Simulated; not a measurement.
# Fe2TiSn, PBE: a self-consistent calculation at fixed positions

Program: an electronic-structure code (development build), plane waves with its own PAW datasets. The cell is strained, with displaced atoms. It was generated, and needn't be a real material.

## Input

Lengths are in Å, energies in eV and positions fractional. Keys for the starting density, mixing and convergence are left out.

```yaml
crystal:
  lattice:
    - [0.032143, 3.071541, 3.07048]
    - [3.089207, 0.0048, 3.097823]
    - [3.091489, 3.101167, 0.002517]
  atoms:
    - { symbol: Fe, position: [0.263113, 0.27742, 0.240605] }
    - { symbol: Fe, position: [0.776827, 0.736598, 0.769889] }
    - { symbol: Ti, position: [0.507082, 0.499551, 0.492598] }
    - { symbol: Sn, position: [0.968999, 0.996087, 0.010613] }
kpoints:
  mp_grid: { grid: [5, 5, 5], shift: [0.5, 0.0, 0.5] }
magnetization:
  spin_polarized: false
scf:
  occupations: { method: fermi_dirac }
  lower_state_search: "off"
hamiltonian:
  pseudopotentials: { kind: paw }
  xc: pbe
basis:
  ecutwfc: 420
```

## Result

- Free energy: -17485.4530 eV per cell, -4371.3632 eV per atom (its zero depends on the PAW datasets)
- Energy extrapolated to zero smearing: -17485.4275 eV per cell
- Valence electrons: 58
- k-points at the start of the run: 63
- Spin: not polarised

Electrons near each atom are the smooth valence density's integral over a sphere (radii in Å: Fe 1.40, Ti 1.40, Sn 1.40). The spheres may overlap, only waves up to 11 Å⁻¹ are summed, and the values aren't ionic charges.

| Atom | Electrons |
|---|---|
| Fe 1 | 15.88 |
| Fe 2 | 15.87 |
| Ti 3 | 11.02 |
| Sn 4 | 12.61 |

Long-wave Fourier components of the smooth valence density, as the integral over the cell of the density times exp(-iG·r), in electrons:

| h k l | d, Å | Re | Im |
|---|---|---|---|
| 1 1 1 | 3.572 | 0.79 | 1.41 |
| 0 0 1 | 3.568 | 3.40 | -1.09 |
| 0 1 0 | 3.565 | -2.17 | 0.35 |
| 1 0 0 | 3.523 | 1.97 | 2.02 |
| 1 0 1 | 3.084 | -7.10 | 4.77 |
| 1 1 0 | 3.083 | -7.32 | 5.48 |
| 0 1 1 | 3.074 | -7.47 | 1.83 |
| 1 1 2 | 2.189 | 28.8 | -3.47 |
| 0 1 -1 | 2.189 | 29.0 | 0.10 |
| 1 2 1 | 2.187 | 28.6 | -3.36 |
| 2 1 1 | 2.171 | 27.8 | -4.08 |
| 1 0 -1 | 2.166 | 28.8 | -0.66 |
| 1 -1 0 | 2.165 | 28.7 | -0.73 |
| 1 0 2 | 1.867 | -3.08 | 0.76 |

This state isn't known to be the ground state. Spin polarisation was switched off, and a magnetic state may lie much lower.
